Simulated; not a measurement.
# P4Be2, a composed functional: a self-consistent calculation at fixed positions

Program: an electronic-structure code (development build), plane waves with its own PAW datasets. The cell is a known structure type with other elements put in, at an estimated volume. It was generated, and needn't be a real material.

## Input

Lengths are in Å, energies in eV and positions fractional. Keys for the starting density, mixing and convergence are left out.

```yaml
crystal:
  lattice:
    - [0.0, 0.0, 4.673526]
    - [4.695447, 0.0, 0.0]
    - [2.347724, 4.386436, -2.336763]
  atoms:
    - { symbol: P, position: [0.11501, 0.09919, 0.23002] }
    - { symbol: P, position: [0.88499, 0.90081, 0.76998] }
    - { symbol: P, position: [0.38499, 0.32921, 0.76998] }
    - { symbol: P, position: [0.61501, 0.67079, 0.23002] }
    - { symbol: Be, position: [0.25, 0.0, 0.0] }
    - { symbol: Be, position: [0.75, 0.0, 0.0] }
kpoints:
  mp_grid: { grid: [5, 4, 4], shift: [0.5, 0.0, 0.0] }
magnetization:
  spin_polarized: false
scf:
  occupations: { method: gaussian, width: 0.0519 }
  lower_state_search: "off"
hamiltonian:
  pseudopotentials: { kind: paw }
  xc:
    exchange: { pbe: { weight: 1.0, kappa: 1.097, mu: 0.1221 } }
    correlation: lyp
basis:
  ecutwfc: 420
```

## Result

- Free energy: -3127.2997 eV per cell, -521.2166 eV per atom (its zero depends on the PAW datasets)
- Energy extrapolated to zero smearing: -3127.2978 eV per cell
- Valence electrons: 24
- k-points at the start of the run: 27
- Spin: not polarised

Electrons near each atom are the smooth valence density's integral over a sphere (radii in Å: P 1.39, Be 1.31). The spheres may overlap, only waves up to 11 Å⁻¹ are summed, and the values aren't ionic charges.

| Atom | Electrons |
|---|---|
| P 1 | 4.50 |
| P 2 | 4.50 |
| P 3 | 4.50 |
| P 4 | 4.50 |
| Be 5 | 3.96 |
| Be 6 | 3.96 |

Long-wave Fourier components of the smooth valence density, as its integral over the cell times exp(-iG·r), in electrons:

| h k l | d, Å | Re | Im |
|---|---|---|---|
| 0 0 1 | 4.386 | 4.04 | 0.00 |
| 0 1 0 | 4.140 | 4.31 | 0.00 |
| 0 1 1 | 4.140 | 4.31 | 0.00 |
| 1 1 1 | 2.643 | -4.79 | 0.00 |
| 1 1 -1 | 2.643 | 4.79 | 0.00 |
| 1 -1 0 | 2.643 | 4.79 | 0.00 |
| 1 -1 -2 | 2.643 | -4.79 | 0.00 |
| 0 1 2 | 2.482 | 0.52 | 0.00 |
| 0 1 -1 | 2.482 | 0.52 | 0.00 |
| 0 2 1 | 2.348 | -2.16 | 0.00 |
| 2 0 -1 | 2.337 | 2.34 | 0.00 |
| 0 0 2 | 2.193 | -1.80 | 0.00 |
| 0 2 0 | 2.070 | 0.20 | 0.00 |
| 0 2 2 | 2.070 | 0.20 | 0.00 |

This state isn't known to be the ground state.
